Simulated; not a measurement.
# Au8I4O4, a composed functional: a self-consistent calculation at fixed positions

Program: an electronic-structure code (development build), plane waves with its own PAW datasets. The cell is a known structure type with other elements put in, at an estimated volume, with no exact symmetry. It was generated, and needn't be a real material.

## Input

Lengths are in Å, energies in eV and positions fractional. Keys for the starting density, mixing and convergence are left out.

```yaml
crystal:
  lattice:
    - [0.00923171, 6.4170283, 0.00063415]
    - [8.09262177, -3.19687458, -0.01819294]
    - [1.25399421, 0.00118715, -6.04526727]
  atoms:
    - { symbol: Au, position: [0.786057, 0.860047, 0.781947] }
    - { symbol: Au, position: [0.909336, 0.151579, 0.69533] }
    - { symbol: Au, position: [0.239986, 0.174986, 0.19804] }
    - { symbol: Au, position: [0.093316, 0.848212, 0.324569] }
    - { symbol: Au, position: [0.359908, 0.49833, 0.772368] }
    - { symbol: Au, position: [0.850823, 0.487212, 0.735648] }
    - { symbol: Au, position: [0.643991, 0.519779, 0.20419] }
    - { symbol: Au, position: [0.122113, 0.498267, 0.284303] }
    - { symbol: I, position: [0.452177, 0.24542, 0.662191] }
    - { symbol: I, position: [0.186235, 0.754884, 0.833822] }
    - { symbol: I, position: [0.546445, 0.767582, 0.326654] }
    - { symbol: I, position: [0.781201, 0.221518, 0.157832] }
    - { symbol: O, position: [0.655624, 0.618421, 0.816488] }
    - { symbol: O, position: [0.062998, 0.41923, 0.693858] }
    - { symbol: O, position: [0.342337, 0.382618, 0.176073] }
    - { symbol: O, position: [0.937941, 0.58647, 0.362262] }
kpoints:
  mp_grid: { grid: [3, 3, 3], shift: [0.5, 0.0, 0.5] }
magnetization:
  spin_polarized: false
scf:
  occupations: { method: fermi_dirac }
  lower_state_search: "off"
hamiltonian:
  pseudopotentials: { kind: paw }
  xc: { exchange: { b88: 0.4, pbe: 0.6 }, correlation: pbe }
basis:
  ecutwfc: 420
```

## Result

- Free energy: -137661.3226 eV per cell, -8603.8327 eV per atom (its zero depends on the PAW datasets)
- Energy extrapolated to zero smearing: -137661.1551 eV per cell
- Valence electrons: 244
- k-points at the start of the run: 14
- Spin: not polarised

Electrons near each atom are the smooth valence density's integral over a sphere (radii in Å: Au 1.40, I 1.40, O 0.95). The spheres may overlap, only waves up to 11 Å⁻¹ are summed, and the values aren't ionic charges.

| Atom | Electrons |
|---|---|
| Au 1 | 18.17 |
| Au 2 | 17.98 |
| Au 3 | 18.63 |
| Au 4 | 17.83 |
| Au 5 | 18.48 |
| Au 6 | 18.63 |
| Au 7 | 18.17 |
| Au 8 | 18.41 |
| I 9 | 15.08 |
| I 10 | 15.05 |
| I 11 | 15.05 |
| I 12 | 15.01 |
| O 13 | 5.85 |
| O 14 | 6.03 |
| O 15 | 6.06 |
| O 16 | 5.89 |

Long-wave Fourier components of the smooth valence density, as its integral over the cell times exp(-iG·r), in electrons:

| h k l | d, Å | Re | Im |
|---|---|---|---|
| 0 1 0 | 7.925 | -43.2 | -1.35 |
| 0 0 1 | 6.043 | -2.36 | 3.17 |
| 1 0 0 | 5.954 | 18.4 | 2.22 |
| 1 -1 0 | 5.942 | 15.1 | 0.53 |
| 0 1 1 | 5.365 | -2.80 | -4.54 |
| 1 0 1 | 4.414 | -26.7 | 6.83 |
| 1 -1 -1 | 4.410 | 19.7 | -0.28 |
| 0 1 -1 | 4.390 | -2.87 | -2.52 |
| 1 0 -1 | 4.087 | 12.4 | -1.83 |
| 1 1 0 | 4.084 | 7.97 | 5.23 |
| 1 -1 1 | 4.082 | -7.53 | 1.12 |
| 1 -2 0 | 4.073 | 6.04 | 3.93 |
| 0 2 0 | 3.962 | -6.35 | 0.08 |
| 0 2 1 | 3.678 | -5.33 | 0.97 |

This state isn't known to be the ground state.
